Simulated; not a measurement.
# Cr2Te2, PBE +U: a self-consistent calculation at fixed positions

Program: an electronic-structure code (development build), plane waves with its own PAW datasets. The cell is a known structure type with other elements put in, at an estimated volume. It was generated, and needn't be a real material.

## Input

Lengths are in Å, energies in eV and positions fractional. Keys for the starting density, mixing and convergence are left out.

```yaml
crystal:
  lattice:
    - [5.82396534, 2.91198267, 2.91198267]
    - [2.91198267, 5.82396534, 2.91198267]
    - [2.91198267, 2.91198267, 5.82396534]
  atoms:
    - { symbol: Cr, position: [0.0, 0.0, 0.0], spin: 4.0 }
    - { symbol: Cr, position: [0.5, 0.5, 0.5], spin: 4.0 }
    - { symbol: Te, position: [0.25, 0.25, 0.25] }
    - { symbol: Te, position: [0.75, 0.75, 0.75] }
kpoints:
  mp_grid: { grid: [5, 5, 5], shift: [0.5, 0.5, 0.5] }
magnetization:
  spin_polarized: true
scf:
  occupations: { method: fermi_dirac }
hamiltonian:
  pseudopotentials: { kind: paw }
  xc: pbe
  hubbard:
    projectors: all-electron-ortho-atomic
    sites: [{ species: Cr, l: d, u_eff: 2.78 }]
basis:
  ecutwfc: 420
```

## Result

- Free energy: -20713.3256 eV per cell, -5178.3314 eV per atom (its zero depends on the PAW datasets)
- Energy extrapolated to zero smearing: -20713.2999 eV per cell
- Valence electrons: 60
- k-points at the start of the run: 19
- Spin: collinear
- Total spin moment of the cell: about 8.0 μB

Electrons near each atom are the smooth valence density's integral over a sphere (radii in Å: Cr 1.40, Te 1.40). The spheres may overlap, only waves up to 11 Å⁻¹ are summed, and the values aren't ionic charges. The spin moments are the program's own, from other spheres that don't overlap.

| Atom | Electrons | Spin moment, μB |
|---|---|---|
| Cr 1 | 12.92 | 4.00 |
| Cr 2 | 12.92 | 4.00 |
| Te 3 | 14.18 | -0.27 |
| Te 4 | 14.18 | -0.27 |

Long-wave Fourier components of the smooth valence density, as its integral over the cell times exp(-iG·r), in electrons:

| h k l | d, Å | Re | Im |
|---|---|---|---|
| 0 1 1 | 3.362 | -0.55 | 0.00 |
| 1 1 0 | 3.362 | -0.55 | 0.00 |
| 1 0 1 | 3.362 | -0.55 | 0.00 |
| 2 2 2 | 3.362 | -0.54 | 0.00 |
| 1 2 1 | 2.912 | 36.7 | 0.00 |
| 1 1 2 | 2.912 | 36.7 | 0.00 |
| 2 1 1 | 2.912 | 36.7 | 0.00 |
| 0 1 -1 | 2.059 | 26.3 | 0.00 |
| 2 3 3 | 2.059 | 26.3 | 0.00 |
| 1 0 -1 | 2.059 | 26.3 | 0.00 |
| 1 -1 0 | 2.059 | 26.3 | 0.00 |
| 3 2 3 | 2.059 | 26.3 | 0.00 |
| 3 3 2 | 2.059 | 26.3 | 0.00 |
| 0 0 2 | 1.756 | 1.69 | 0.00 |

This state isn't known to be the ground state.
